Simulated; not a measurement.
# EuSe, PBE: a self-consistent calculation at fixed positions

Program: an electronic-structure code (development build), plane waves with its own PAW datasets. The cell is a known structure type with other elements put in, then strained and with its atoms displaced. It was generated, and needn't be a real material.

## Input

Lengths are in Å, energies in eV and positions fractional. Keys for the starting density, mixing and convergence are left out.

```yaml
crystal:
  lattice:
    - [0.012069, 3.038066, 3.015415]
    - [3.026932, 0.013091, 3.014392]
    - [3.025366, 3.035477, 0.014658]
  atoms:
    - { symbol: Eu, position: [0.950111, 0.024714, 0.007998] }
    - { symbol: Se, position: [0.450899, 0.470731, 0.560036] }
kpoints:
  mp_grid: { grid: [5, 5, 5], shift: [0.5, 0.0, 0.0] }
magnetization:
  spin_polarized: false
scf:
  occupations: { method: fermi_dirac }
  lower_state_search: "off"
hamiltonian:
  pseudopotentials: { kind: paw }
  xc: pbe
basis:
  ecutwfc: 420
```

## Result

- Free energy: -14232.8185 eV per cell, -7116.4093 eV per atom (its zero depends on the PAW datasets)
- Energy extrapolated to zero smearing: -14232.3861 eV per cell
- Valence electrons: 33
- k-points at the start of the run: 63
- Spin: not polarised

Electrons near each atom are the smooth valence density's integral over a sphere (radii in Å: Eu 1.40, Se 1.40). The spheres may overlap, only waves up to 11 Å⁻¹ are summed, and the values aren't ionic charges.

| Atom | Electrons |
|---|---|
| Eu 1 | 14.76 |
| Se 2 | 15.14 |

Long-wave Fourier components of the smooth valence density, as its integral over the cell times exp(-iG·r), in electrons:

| h k l | d, Å | Re | Im |
|---|---|---|---|
| 1 1 1 | 3.502 | -1.05 | -0.20 |
| 1 0 0 | 3.483 | -1.04 | -0.28 |
| 0 1 0 | 3.482 | -1.00 | -3.89 |
| 0 0 1 | 3.479 | -0.24 | 3.87 |
| 1 0 1 | 3.030 | 20.4 | 1.78 |
| 0 1 1 | 3.020 | 20.3 | -4.09 |
| 1 1 0 | 3.007 | 19.2 | 6.70 |
| 1 1 2 | 2.143 | 14.6 | -1.77 |
| 2 1 1 | 2.140 | 13.6 | 6.10 |
| 1 2 1 | 2.136 | 14.5 | 2.13 |
| 1 -1 0 | 2.135 | 14.1 | 4.00 |
| 0 1 -1 | 2.129 | 13.5 | 3.71 |
| 1 0 -1 | 2.126 | 12.5 | 7.54 |
| 2 1 2 | 1.831 | -2.25 | 1.51 |

This state isn't known to be the ground state.
